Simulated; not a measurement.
# NiBaTb2O5, r2SCAN: a self-consistent calculation at fixed positions

Program: an electronic-structure code (development build), plane waves with its own PAW datasets. The cell is strained, with displaced atoms. It was generated, and needn't be a real material.

## Input

Lengths are in Å, energies in eV and positions fractional. Keys for the starting density, mixing and convergence are left out.

```yaml
crystal:
  lattice:
    - [-0.016422, 5.873944, -0.080958]
    - [3.852757, -0.010711, 0.036432]
    - [1.86324, 3.011228, -5.605743]
  atoms:
    - { symbol: Ni, position: [0.494332, 0.50426, 0.007869] }
    - { symbol: Ba, position: [0.999369, 0.989945, 0.003957] }
    - { symbol: Tb, position: [0.702079, 0.214401, 0.592059] }
    - { symbol: Tb, position: [0.304768, 0.812167, 0.387447] }
    - { symbol: O, position: [0.096309, 0.310878, 0.353214] }
    - { symbol: O, position: [0.55256, 0.319806, 0.355656] }
    - { symbol: O, position: [0.918403, 0.692931, 0.645098] }
    - { symbol: O, position: [0.433136, 0.674235, 0.651846] }
    - { symbol: O, position: [0.509179, 0.005705, 0.000612] }
kpoints:
  mp_grid: { grid: [4, 5, 3], shift: [0.5, 0.5, 0.5] }
magnetization:
  spin_polarized: false
scf:
  occupations: { method: fermi_dirac, width: 0.0199 }
hamiltonian:
  pseudopotentials: { kind: paw }
  xc: r2scan
basis:
  ecutwfc: 500
```

## Result

- Free energy: -34564.9734 eV per cell, -3840.5526 eV per atom (its zero depends on the PAW datasets)
- Energy extrapolated to zero smearing: -34564.9673 eV per cell
- Valence electrons: 96
- k-points at the start of the run: 30
- Spin: not polarised

Electrons near each atom are the smooth valence density's integral over a sphere (radii in Å: Ni 1.38, Ba 1.40, Tb 1.40, O 0.95). The spheres may overlap, only waves up to 11 Å⁻¹ are summed, and the values aren't ionic charges.

| Atom | Electrons |
|---|---|
| Ni 1 | 17.70 |
| Ba 2 | 7.31 |
| Tb 3 | 17.16 |
| Tb 4 | 17.23 |
| O 5 | 5.73 |
| O 6 | 5.71 |
| O 7 | 5.70 |
| O 8 | 5.67 |
| O 9 | 5.81 |

Long-wave Fourier components of the smooth valence density, as its integral over the cell times exp(-iG·r), in electrons:

| h k l | d, Å | Re | Im |
|---|---|---|---|
| 0 0 1 | 5.581 | -10.3 | -2.49 |
| 1 0 1 | 5.258 | -25.9 | 0.66 |
| 1 0 0 | 5.138 | -25.9 | -0.94 |
| 0 1 0 | 3.663 | -5.25 | -0.18 |
| 0 1 1 | 3.620 | -6.27 | 0.97 |
| 1 -1 0 | 3.229 | -8.84 | -0.79 |
| 1 1 1 | 3.213 | -10.3 | 1.08 |
| 1 0 2 | 3.183 | 6.92 | 3.05 |
| 1 0 -1 | 3.104 | 6.29 | -2.31 |
| 2 0 1 | 2.936 | 26.1 | 0.36 |
| 1 -1 1 | 2.834 | 28.1 | 2.11 |
| 0 0 2 | 2.791 | 21.6 | -0.62 |
| 1 1 0 | 2.786 | 28.8 | -0.31 |
| 1 1 2 | 2.784 | 28.4 | -0.71 |

This state isn't known to be the ground state.
